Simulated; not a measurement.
# Ni2Si2Yb, PBE: a self-consistent calculation at fixed positions

Program: an electronic-structure code (development build), plane waves with its own PAW datasets. The cell matches entry 1537821 of the Crystallography Open Database, at 1.017 times its volume per atom.

## Input

Lengths are in Å, energies in eV and positions fractional. Keys for the starting density, mixing and convergence are left out.

```yaml
crystal:
  lattice:
    - [-1.96097144, 1.96097144, 4.78326187]
    - [1.96097144, -1.96097144, 4.78326187]
    - [1.96097144, 1.96097144, -4.78326187]
  atoms:
    - { symbol: Ni, position: [0.75, 0.25, 0.5] }
    - { symbol: Ni, position: [0.25, 0.75, 0.5] }
    - { symbol: Si, position: [0.375, 0.375, 0.0] }
    - { symbol: Si, position: [0.625, 0.625, 0.0] }
    - { symbol: Yb, position: [0.0, 0.0, 0.0] }
kpoints:
  mp_grid: { grid: [5, 5, 6], shift: [0.5, 0.5, 0.5] }
magnetization:
  spin_polarized: true
scf:
  occupations: { method: gaussian, width: 0.0839 }
hamiltonian:
  pseudopotentials: { kind: paw }
  xc: pbe
basis:
  ecutwfc: 420
```

## Result

- Free energy: -26749.7556 eV per cell, -5349.9511 eV per atom (its zero depends on the PAW datasets)
- Energy extrapolated to zero smearing: -26749.7460 eV per cell
- Valence electrons: 68
- k-points at the start of the run: 45
- Spin: collinear, with every site's spin moment under 0.01 μB

Electrons near each atom are the smooth valence density's integral over a sphere (radii in Å: Ni 1.38, Si 1.40, Yb 1.40). The spheres may overlap, only waves up to 11 Å⁻¹ are summed, and the values aren't ionic charges.

| Atom | Electrons |
|---|---|
| Ni 1 | 18.06 |
| Ni 2 | 18.06 |
| Si 3 | 3.80 |
| Si 4 | 3.80 |
| Yb 5 | 22.14 |

Long-wave Fourier components of the smooth valence density, as its integral over the cell times exp(-iG·r), in electrons:

| h k l | d, Å | Re | Im |
|---|---|---|---|
| 1 1 -1 | 4.783 | -11.8 | 0.00 |
| 0 1 0 | 3.629 | 15.8 | 0.00 |
| 0 1 -1 | 3.629 | 15.8 | 0.00 |
| 1 0 0 | 3.629 | 15.8 | 0.00 |
| 1 0 -1 | 3.629 | 15.8 | 0.00 |
| 0 0 1 | 2.773 | -8.90 | 0.00 |
| 1 -1 0 | 2.773 | -8.90 | 0.00 |
| 1 2 -2 | 2.474 | 15.1 | 0.00 |
| 1 2 -1 | 2.474 | 15.1 | 0.00 |
| 2 1 -2 | 2.474 | 15.1 | 0.00 |
| 2 1 -1 | 2.474 | 15.1 | 0.00 |
| 0 2 -1 | 2.399 | 38.0 | 0.00 |
| 1 1 0 | 2.399 | 38.0 | 0.00 |
| 1 1 -2 | 2.399 | 38.0 | 0.00 |

This state isn't known to be the ground state.
